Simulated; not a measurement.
# Zn2CuAs2O8, a composed functional: a self-consistent calculation at fixed positions

Program: an electronic-structure code (development build), plane waves with its own PAW datasets. The cell is a slab in vacuum. It was generated, and needn't be a real material.

## Input

Lengths are in Å, energies in eV and positions fractional. Keys for the starting density, mixing and convergence are left out.

```yaml
crystal:
  lattice:
    - [5.76518, 0.0, 0.0]
    - [-1.771752, 6.461068, 0.0]
    - [0.0, 0.0, 14.884552]
  atoms:
    - { symbol: Zn, position: [0.307825, 0.191633, 0.03825] }
    - { symbol: Zn, position: [0.833726, 0.801145, 0.02826] }
    - { symbol: Cu, position: [0.809349, 0.390941, 0.1872] }
    - { symbol: As, position: [0.333677, 0.094618, 0.262029] }
    - { symbol: As, position: [0.293297, 0.660658, 0.104577] }
    - { symbol: O, position: [0.45215, 0.230668, 0.160149] }
    - { symbol: O, position: [0.144864, 0.545335, 0.195787] }
    - { symbol: O, position: [0.953479, 0.123271, 0.024648] }
    - { symbol: O, position: [0.204402, 0.845598, 0.068599] }
    - { symbol: O, position: [0.046607, 0.043465, 0.235291] }
    - { symbol: O, position: [0.571498, 0.74974, 0.140833] }
    - { symbol: O, position: [0.82313, 0.472135, 0.058547] }
    - { symbol: O, position: [0.330098, 0.458343, 0.031828] }
kpoints:
  mp_grid: { grid: [3, 3, 1], shift: [0.5, 0.5, 0.0] }
magnetization:
  spin_polarized: true
scf:
  occupations: { method: fermi_dirac, width: 0.0958 }
hamiltonian:
  pseudopotentials: { kind: paw }
  xc: { exchange: rpw86, correlation: none }
basis:
  ecutwfc: 420
```

## Result

- Free energy: -27437.1459 eV per cell, -2110.5497 eV per atom (its zero depends on the PAW datasets)
- Energy extrapolated to zero smearing: -27437.0857 eV per cell
- Valence electrons: 121
- k-points at the start of the run: 5
- Spin: collinear
- Total spin moment of the cell: about 3.0 μB

Electrons near each atom are the smooth valence density's integral over a sphere (radii in Å: Zn 1.40, Cu 1.40, As 1.40, O 0.95). The spheres may overlap, only waves up to 11 Å⁻¹ are summed, and the values aren't ionic charges. The spin moments are the program's own, from other spheres that don't overlap.

| Atom | Electrons | Spin moment, μB |
|---|---|---|
| Zn 1 | 11.79 | 0.03 |
| Zn 2 | 10.97 | 0.01 |
| Cu 3 | 18.35 | 0.49 |
| As 4 | 14.90 | 0.00 |
| As 5 | 17.21 | 0.00 |
| O 6 | 5.68 | 0.05 |
| O 7 | 5.75 | 0.12 |
| O 8 | 5.38 | 0.64 |
| O 9 | 5.93 | 0.01 |
| O 10 | 5.65 | 0.04 |
| O 11 | 5.74 | 0.11 |
| O 12 | 5.33 | 0.94 |
| O 13 | 5.74 | 0.18 |

Long-wave Fourier components of the smooth valence density, as its integral over the cell times exp(-iG·r), in electrons:

| h k l | d, Å | Re | Im |
|---|---|---|---|
| 0 0 1 | 14.885 | 72.8 | -73.6 |
| 0 0 2 | 7.442 | 2.41 | -60.6 |
| 0 1 0 | 6.461 | -5.52 | -8.80 |
| 0 1 1 | 5.927 | -20.0 | 8.68 |
| 0 1 -1 | 5.927 | 1.71 | -0.32 |
| 1 0 0 | 5.560 | 3.09 | -16.9 |
| 1 0 1 | 5.208 | -6.98 | -6.93 |
| 1 0 -1 | 5.208 | 14.3 | -8.18 |
| 0 0 3 | 4.962 | -4.35 | -15.4 |
| 1 -1 0 | 4.904 | -0.44 | -17.2 |
| 0 1 2 | 4.879 | 3.77 | 34.3 |
| 0 1 -2 | 4.879 | -5.72 | -1.85 |
| 1 -1 1 | 4.658 | -9.70 | 9.88 |
| 1 -1 -1 | 4.658 | 21.5 | -12.9 |

This state isn't known to be the ground state.
